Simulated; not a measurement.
# Pr3InO, PBE +U: a self-consistent calculation at fixed positions

Program: an electronic-structure code (development build), plane waves with its own PAW datasets. The cell is strained, with displaced atoms. It was generated, and needn't be a real material.

## Input

Lengths are in Å, energies in eV and positions fractional. Keys for the starting density, mixing and convergence are left out.

```yaml
crystal:
  lattice:
    - [4.885375, 0.084896, -0.007594]
    - [0.084896, 5.036206, -0.007532]
    - [-0.007594, -0.007532, 4.965427]
  atoms:
    - { symbol: Pr, position: [0.993288, 0.482673, 0.486812], spin: 2.0 }
    - { symbol: Pr, position: [0.48172, 0.017729, 0.520482], spin: 2.0 }
    - { symbol: Pr, position: [0.514922, 0.499134, 0.000994], spin: 2.0 }
    - { symbol: In, position: [0.989851, 0.980735, 0.005515] }
    - { symbol: O, position: [0.48922, 0.497062, 0.50562] }
kpoints:
  mp_grid: { grid: [4, 4, 4], shift: [0.5, 0.5, 0.5] }
magnetization:
  spin_polarized: true
scf:
  occupations: { method: gaussian, width: 0.0116 }
hamiltonian:
  pseudopotentials: { kind: paw }
  xc: pbe
  hubbard:
    projectors: all-electron-ortho-atomic
    sites: [{ species: Pr, l: f, u_eff: 4.75 }]
basis:
  ecutwfc: 420
```

## Result

- Free energy: -26971.3300 eV per cell, -5394.2660 eV per atom (its zero depends on the PAW datasets)
- Energy extrapolated to zero smearing: -26971.3300 eV per cell
- Valence electrons: 58
- k-points at the start of the run: 32
- Spin: collinear
- Total spin moment of the cell: about 6.8 μB

Electrons near each atom are the smooth valence density's integral over a sphere (radii in Å: Pr 1.40, In 1.40, O 0.95). The spheres may overlap, only waves up to 11 Å⁻¹ are summed, and the values aren't ionic charges. The spin moments are the program's own, from other spheres that don't overlap.

| Atom | Electrons | Spin moment, μB |
|---|---|---|
| Pr 1 | 10.51 | 1.97 |
| Pr 2 | 10.48 | 1.96 |
| Pr 3 | 10.49 | 1.98 |
| In 4 | 11.51 | -0.05 |
| O 5 | 5.69 | -0.02 |

Long-wave Fourier components of the smooth valence density, as its integral over the cell times exp(-iG·r), in electrons:

| h k l | d, Å | Re | Im |
|---|---|---|---|
| 0 1 0 | 5.034 | -4.18 | -0.93 |
| 0 0 1 | 4.965 | -3.95 | 0.19 |
| 1 0 0 | 4.883 | -3.92 | 0.50 |
| 1 1 0 | 3.567 | 6.52 | 0.37 |
| 0 1 -1 | 3.540 | 6.53 | 1.60 |
| 0 1 1 | 3.530 | 6.68 | 3.59 |
| 1 0 -1 | 3.487 | 6.37 | 3.81 |
| 1 0 1 | 3.476 | 6.68 | 0.14 |
| 1 -1 0 | 3.447 | 6.76 | -1.96 |
| 1 1 -1 | 2.903 | 18.6 | 1.67 |
| 1 1 1 | 2.891 | 18.4 | 0.92 |
| 1 -1 -1 | 2.832 | 17.7 | 0.02 |
| 1 -1 1 | 2.831 | 18.0 | -0.65 |
| 0 2 0 | 2.517 | 22.4 | 1.69 |

This state isn't known to be the ground state. An open f shell has many self-consistent states, and a run often ends in a higher one.
